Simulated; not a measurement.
# TiNiPb2S4, r2SCAN +U: a self-consistent calculation at fixed positions

Program: an electronic-structure code (development build), plane waves with its own PAW datasets. The cell is a known structure type with other elements put in, at an estimated volume. It was generated, and needn't be a real material.

## Input

Lengths are in Å, energies in eV and positions fractional. Keys for the starting density, mixing and convergence are left out.

```yaml
crystal:
  lattice:
    - [0.0, 5.90712521, 0.0]
    - [5.90712521, 0.0, 0.0]
    - [2.95356261, 2.95356261, -5.63955469]
  atoms:
    - { symbol: Ti, position: [0.0, 0.0, 0.0], spin: 1.0 }
    - { symbol: Ni, position: [0.5, 0.5, 0.0], spin: -2.0 }
    - { symbol: Pb, position: [0.25, 0.75, 0.5] }
    - { symbol: Pb, position: [0.75, 0.25, 0.5] }
    - { symbol: S, position: [0.377, 0.377, 0.736] }
    - { symbol: S, position: [0.623, 0.113, 0.264] }
    - { symbol: S, position: [0.887, 0.887, 0.736] }
    - { symbol: S, position: [0.113, 0.623, 0.264] }
kpoints:
  mp_grid: { grid: [4, 4, 3], shift: [0.5, 0.5, 0.5] }
magnetization:
  spin_polarized: true
scf:
  occupations: { method: cold, width: 0.2673 }
hamiltonian:
  pseudopotentials: { kind: paw }
  xc: r2scan
  hubbard:
    projectors: all-electron-ortho-atomic
    sites:
      - { species: Ni, l: d, u_eff: 3.92 }
      - { species: Ti, l: d, u_eff: 2.16 }
total_charge: 1
basis:
  ecutwfc: 500
```

## Result

- Free energy: -35821.6596 eV per cell, -4477.7074 eV per atom (its zero depends on the PAW datasets)
- Energy extrapolated to zero smearing: -35821.6676 eV per cell
- Valence electrons: 81
- k-points at the start of the run: 24 (the crystal's symmetry wasn't imposed)
- Spin: collinear
- Total spin moment of the cell: about 0.6 μB

Electrons near each atom are the smooth valence density's integral over a sphere (radii in Å: Ti 1.40, Ni 1.38, Pb 1.40, S 1.32). The spheres may overlap, only waves up to 11 Å⁻¹ are summed, and the values aren't ionic charges. The spin moments are the program's own, from other spheres that don't overlap.

| Atom | Electrons | Spin moment, μB |
|---|---|---|
| Ti 1 | 10.62 | 1.45 |
| Ni 2 | 16.99 | -1.00 |
| Pb 3 | 12.15 | -0.01 |
| Pb 4 | 12.15 | -0.01 |
| S 5 | 5.41 | -0.04 |
| S 6 | 5.41 | -0.04 |
| S 7 | 5.41 | -0.04 |
| S 8 | 5.42 | -0.04 |

Long-wave Fourier components of the smooth valence density, as its integral over the cell times exp(-iG·r), in electrons:

| h k l | d, Å | Re | Im |
|---|---|---|---|
| 0 0 1 | 5.640 | 2.18 | -0.02 |
| 0 1 1 | 5.233 | -6.06 | 0.02 |
| 1 0 1 | 5.233 | -6.03 | -0.01 |
| 0 1 0 | 5.233 | -6.03 | 0.01 |
| 1 0 0 | 5.233 | -6.06 | -0.02 |
| 1 1 1 | 4.177 | 4.87 | 0.00 |
| 1 -1 0 | 4.177 | 4.93 | 0.02 |
| 1 1 2 | 3.357 | 38.6 | -12.6 |
| 1 -1 1 | 3.357 | 38.6 | 12.6 |
| 1 -1 -1 | 3.357 | 38.7 | -12.6 |
| 1 1 0 | 3.357 | 38.6 | 12.6 |
| 0 1 2 | 3.172 | -6.73 | 0.02 |
| 1 0 2 | 3.172 | -6.63 | 0.02 |
| 0 1 -1 | 3.172 | -6.63 | -0.02 |

This state isn't known to be the ground state.
